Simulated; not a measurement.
# B2Cu3, PBE0: a self-consistent calculation at fixed positions

Program: an electronic-structure code (development build), plane waves with its own PAW datasets. The cell is a known structure type with other elements put in, at an estimated volume. It was generated, and needn't be a real material.

## Input

Lengths are in Å, energies in eV and positions fractional. Keys for the starting density, mixing and convergence are left out.

```yaml
crystal:
  lattice:
    - [2.961878, 0.0, 0.0]
    - [-1.480939, 2.565063, 0.0]
    - [-1.480939, 0.855021, 6.959836]
  atoms:
    - { symbol: B, position: [0.6, 0.4, 0.8], spin: 0.0 }
    - { symbol: B, position: [0.4, 0.6, 0.2], spin: 0.0 }
    - { symbol: Cu, position: [0.789, 0.211, 0.367], spin: -1.0 }
    - { symbol: Cu, position: [0.211, 0.789, 0.633], spin: 1.0 }
    - { symbol: Cu, position: [0.0, 0.0, 0.0], spin: -1.0 }
kpoints:
  mp_grid: { grid: [4, 4, 2], shift: [0, 0, 0] }
magnetization:
  spin_polarized: true
scf:
  occupations: { method: fermi_dirac, width: 0.0907 }
hamiltonian:
  pseudopotentials: { kind: paw }
  xc: pbe0
basis:
  ecutwfc: 420
```

## Result

The hybrid ran on the mesh above. Its free energy and density were then corrected to a 7×7×3 mesh, by adding the change that a PBE run showed between the two meshes.

- Free energy: -20180.2736 eV per cell, -4036.0547 eV per atom (its zero depends on the PAW datasets)
- Valence electrons: 63
- k-points at the start of the run: 14
- Spin: collinear
- Total spin moment of the cell: about -0.3 μB

Electrons near each atom are the smooth valence density's integral over a sphere (radii in Å: B 1.15, Cu 1.40). The spheres may overlap, only waves up to 11 Å⁻¹ are summed, and the values aren't ionic charges. The spin moments are the program's own, from other spheres that don't overlap.

| Atom | Electrons | Spin moment, μB |
|---|---|---|
| B 1 | 2.73 | -0.05 |
| B 2 | 2.73 | -0.05 |
| Cu 3 | 18.96 | -0.02 |
| Cu 4 | 18.96 | -0.02 |
| Cu 5 | 18.93 | -0.05 |

Long-wave Fourier components of the smooth valence density, as its integral over the cell times exp(-iG·r), in electrons:

| h k l | d, Å | Re | Im |
|---|---|---|---|
| 0 0 1 | 6.960 | -4.54 | 0.00 |
| 0 0 2 | 3.480 | 9.65 | 0.00 |
| 0 1 0 | 2.546 | 18.3 | 0.00 |
| 1 0 0 | 2.546 | 18.3 | 0.00 |
| 1 -1 -1 | 2.546 | 18.3 | 0.00 |
| 0 1 1 | 2.491 | -9.56 | 0.00 |
| 1 0 -1 | 2.491 | -9.56 | 0.00 |
| 1 -1 0 | 2.491 | -9.56 | 0.00 |
| 0 0 3 | 2.320 | 32.0 | 0.00 |
| 0 1 -1 | 2.302 | 25.5 | 0.00 |
| 1 0 1 | 2.302 | 25.5 | 0.00 |
| 1 -1 -2 | 2.302 | 25.5 | 0.00 |
| 0 1 2 | 2.186 | 36.2 | 0.00 |
| 1 0 -2 | 2.186 | 36.2 | 0.00 |

This state isn't known to be the ground state.
